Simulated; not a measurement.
# B3RhCa4N6, a composed functional: a self-consistent calculation at fixed positions

Program: an electronic-structure code (development build), plane waves with its own PAW datasets. The cell is a known structure type with other elements put in, at an estimated volume. It was generated, and needn't be a real material.

## Input

Lengths are in Å, energies in eV and positions fractional. Keys for the starting density, mixing and convergence are left out.

```yaml
crystal:
  lattice:
    - [-3.59785984, 3.59785984, 3.59785984]
    - [3.59785984, -3.59785984, 3.59785984]
    - [3.59785984, 3.59785984, -3.59785984]
  atoms:
    - { symbol: B, position: [0.0, 0.5, 0.5] }
    - { symbol: B, position: [0.5, 0.0, 0.5] }
    - { symbol: B, position: [0.5, 0.5, 0.0] }
    - { symbol: Rh, position: [0.0, 0.0, 0.0] }
    - { symbol: Ca, position: [0.5, 0.5, 0.5] }
    - { symbol: Ca, position: [0.5, 0.0, 0.0] }
    - { symbol: Ca, position: [0.0, 0.0, 0.5] }
    - { symbol: Ca, position: [0.0, 0.5, 0.0] }
    - { symbol: "N", position: [0.0, 0.313, 0.313] }
    - { symbol: "N", position: [0.313, 0.0, 0.313] }
    - { symbol: "N", position: [0.0, 0.687, 0.687] }
    - { symbol: "N", position: [0.687, 0.0, 0.687] }
    - { symbol: "N", position: [0.313, 0.313, 0.0] }
    - { symbol: "N", position: [0.687, 0.687, 0.0] }
kpoints:
  mp_grid: { grid: [4, 4, 4], shift: [0.0, 0.0, 0.0] }
magnetization:
  spin_polarized: false
scf:
  occupations: { method: methfessel_paxton, width: 0.1191 }
  lower_state_search: "off"
hamiltonian:
  pseudopotentials: { kind: paw }
  xc: { exchange: { pbe: 0.68, rpw86: 0.32 }, correlation: vwn5 }
basis:
  ecutwfc: 420
```

## Result

- Free energy: -16692.8257 eV per cell, -1192.3447 eV per atom (its zero depends on the PAW datasets)
- Energy extrapolated to zero smearing: -16692.8212 eV per cell
- Valence electrons: 96
- k-points at the start of the run: 8
- Spin: not polarised

Electrons near each atom are the smooth valence density's integral over a sphere (radii in Å: B 1.15, Rh 1.40, Ca 1.40, N 1.02). The spheres may overlap, only waves up to 11 Å⁻¹ are summed, and the values aren't ionic charges.

| Atom | Electrons |
|---|---|
| B 1 | 4.42 |
| B 2 | 4.42 |
| B 3 | 4.42 |
| Rh 4 | 16.26 |
| Ca 5 | 8.51 |
| Ca 6 | 8.51 |
| Ca 7 | 8.51 |
| Ca 8 | 8.51 |
| N 9 | 5.15 |
| N 10 | 5.15 |
| N 11 | 5.15 |
| N 12 | 5.15 |
| N 13 | 5.15 |
| N 14 | 5.15 |

Long-wave Fourier components of the smooth valence density, as its integral over the cell times exp(-iG·r), in electrons:

| h k l | d, Å | Re | Im |
|---|---|---|---|
| 0 0 1 | 5.088 | 14.2 | 0.00 |
| 0 1 0 | 5.088 | 14.2 | 0.00 |
| 0 1 -1 | 5.088 | 14.2 | 0.00 |
| 1 0 0 | 5.088 | 14.2 | 0.00 |
| 1 0 -1 | 5.088 | 14.2 | 0.00 |
| 1 -1 0 | 5.088 | 14.2 | 0.00 |
| 1 1 -1 | 3.598 | 1.69 | 0.00 |
| 1 -1 1 | 3.598 | 1.69 | 0.00 |
| 1 -1 -1 | 3.598 | 1.69 | 0.00 |
| 0 1 1 | 2.938 | -1.10 | 0.00 |
| 0 1 -2 | 2.938 | -1.10 | 0.00 |
| 0 2 -1 | 2.938 | -1.10 | 0.00 |
| 1 0 1 | 2.938 | -1.10 | 0.00 |
| 1 0 -2 | 2.938 | -1.10 | 0.00 |

This state isn't known to be the ground state.
